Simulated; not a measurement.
# O4ClLi2Dy, PBE +U: a self-consistent calculation at fixed positions

Program: an electronic-structure code (development build), plane waves with its own PAW datasets. The cell is a known structure type with other elements put in, at an estimated volume. It was generated, and needn't be a real material.

## Input

Lengths are in Å, energies in eV and positions fractional. Keys for the starting density, mixing and convergence are left out.

```yaml
crystal:
  lattice:
    - [3.47781439, 0.0, 0.0]
    - [0.0, 3.47781439, 0.0]
    - [0.0, 0.0, 8.02204793]
  atoms:
    - { symbol: O, position: [0.5, 0.0, 0.842], spin: 0.0 }
    - { symbol: O, position: [0.0, 0.5, 0.842], spin: 0.0 }
    - { symbol: O, position: [0.5, 0.0, 0.158], spin: 0.0 }
    - { symbol: O, position: [0.0, 0.5, 0.158], spin: 0.0 }
    - { symbol: Cl, position: [0.0, 0.0, 0.5], spin: 0.0 }
    - { symbol: Li, position: [0.5, 0.5, 0.7187], spin: 0.0 }
    - { symbol: Li, position: [0.5, 0.5, 0.2813], spin: 0.0 }
    - { symbol: Dy, position: [0.0, 0.0, 0.0], spin: 5.0 }
kpoints:
  mp_grid: { grid: [5, 5, 3], shift: [0.0, 0.0, 0.5] }
magnetization:
  spin_polarized: true
scf:
  occupations: { method: gaussian, width: 0.0114 }
hamiltonian:
  pseudopotentials: { kind: paw }
  xc: pbe
  hubbard:
    projectors: all-electron-ortho-atomic
    sites: [{ species: Dy, l: f, u_eff: 4.58 }]
basis:
  ecutwfc: 420
```

## Result

- Free energy: -14363.4599 eV per cell, -1795.4325 eV per atom (its zero depends on the PAW datasets)
- Energy extrapolated to zero smearing: -14363.4595 eV per cell
- Valence electrons: 57
- k-points at the start of the run: 38 (the crystal's symmetry wasn't imposed)
- Spin: collinear
- Total spin moment of the cell: about 9.0 μB

Electrons near each atom are the smooth valence density's integral over a sphere (radii in Å: O 0.95, Cl 1.28, Li 1.40, Dy 1.40). The spheres may overlap, only waves up to 11 Å⁻¹ are summed, and the values aren't ionic charges. The spin moments are the program's own, from other spheres that don't overlap.

| Atom | Electrons | Spin moment, μB |
|---|---|---|
| O 1 | 5.58 | 0.75 |
| O 2 | 5.58 | 0.74 |
| O 3 | 5.58 | 0.76 |
| O 4 | 5.58 | 0.74 |
| Cl 5 | 6.08 | 0.38 |
| Li 6 | 3.33 | 0.00 |
| Li 7 | 3.33 | 0.00 |
| Dy 8 | 18.43 | 5.26 |

Eigenvalues of the Hubbard occupation matrices (spin up; spin down):

- Dy 8 4f: 1.00 1.00 1.00 1.00 1.00 1.00 1.00; 0.02 0.02 0.03 0.03 0.03 0.67 0.96

Long-wave Fourier components of the smooth valence density, as its integral over the cell times exp(-iG·r), in electrons:

| h k l | d, Å | Re | Im |
|---|---|---|---|
| 0 0 1 | 8.022 | 23.5 | 0.00 |
| 0 0 2 | 4.011 | 7.32 | 0.00 |
| 0 1 0 | 3.478 | 14.0 | 0.00 |
| 1 0 0 | 3.478 | 14.0 | 0.00 |
| 0 1 1 | 3.191 | 9.89 | 0.00 |
| 0 1 -1 | 3.191 | 9.89 | 0.00 |
| 1 0 1 | 3.191 | 9.90 | 0.00 |
| 1 0 -1 | 3.191 | 9.90 | 0.00 |
| 0 0 3 | 2.674 | -5.67 | 0.00 |
| 0 1 2 | 2.628 | 17.3 | 0.00 |
| 0 1 -2 | 2.628 | 17.3 | 0.00 |
| 1 0 2 | 2.628 | 17.3 | 0.00 |
| 1 0 -2 | 2.628 | 17.3 | 0.00 |
| 1 1 0 | 2.459 | 1.02 | 0.00 |

This state isn't known to be the ground state. An open f shell has many self-consistent states, and a run often ends in a higher one.
